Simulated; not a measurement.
# BrRh2Si2, r2SCAN: a self-consistent calculation at fixed positions

Program: an electronic-structure code (development build), plane waves with its own PAW datasets. The cell is a known structure type with other elements put in, at an estimated volume. It was generated, and needn't be a real material.

## Input

Lengths are in Å, energies in eV and positions fractional. Keys for the starting density, mixing and convergence are left out.

```yaml
crystal:
  lattice:
    - [0.0, 4.157012, 0.0]
    - [4.157012, 0.0, 0.0]
    - [2.078506, 2.078506, -5.108971]
  atoms:
    - { symbol: Br, position: [0.0, 0.0, 0.0] }
    - { symbol: Rh, position: [0.75, 0.25, 0.5] }
    - { symbol: Rh, position: [0.25, 0.75, 0.5] }
    - { symbol: Si, position: [0.375, 0.375, 0.25] }
    - { symbol: Si, position: [0.625, 0.625, 0.75] }
kpoints:
  mp_grid: { grid: [5, 5, 4], shift: [0.0, 0.0, 0.0] }
magnetization:
  spin_polarized: false
scf:
  occupations: { method: fermi_dirac }
  lower_state_search: "off"
hamiltonian:
  pseudopotentials: { kind: paw }
  xc: r2scan
basis:
  ecutwfc: 500
```

## Result

- Free energy: -16902.9151 eV per cell, -3380.5830 eV per atom (its zero depends on the PAW datasets)
- Energy extrapolated to zero smearing: -16902.8842 eV per cell
- Valence electrons: 49
- k-points at the start of the run: 33
- Spin: not polarised

Electrons near each atom are the smooth valence density's integral over a sphere (radii in Å: Br 1.40, Rh 1.40, Si 1.40). The spheres may overlap, only waves up to 11 Å⁻¹ are summed, and the values aren't ionic charges.

| Atom | Electrons |
|---|---|
| Br 1 | 6.01 |
| Rh 2 | 16.40 |
| Rh 3 | 16.40 |
| Si 4 | 3.49 |
| Si 5 | 3.49 |

Long-wave Fourier components of the smooth valence density, as its integral over the cell times exp(-iG·r), in electrons:

| h k l | d, Å | Re | Im |
|---|---|---|---|
| 0 0 1 | 5.109 | -23.5 | 0.00 |
| 0 1 0 | 3.850 | 1.56 | 0.00 |
| 0 1 1 | 3.850 | 1.56 | 0.00 |
| 1 0 0 | 3.850 | 1.56 | 0.00 |
| 1 0 1 | 3.850 | 1.56 | 0.00 |
| 1 1 1 | 2.939 | -16.4 | 0.00 |
| 1 -1 0 | 2.939 | -16.4 | 0.00 |
| 0 1 2 | 2.635 | 3.15 | 0.00 |
| 0 1 -1 | 2.635 | 3.15 | 0.00 |
| 1 0 2 | 2.635 | 3.15 | 0.00 |
| 1 0 -1 | 2.635 | 3.15 | 0.00 |
| 0 0 2 | 2.554 | 19.4 | 0.00 |
| 1 1 0 | 2.548 | 20.3 | 0.00 |
| 1 1 2 | 2.548 | 20.3 | 0.00 |

This state isn't known to be the ground state.
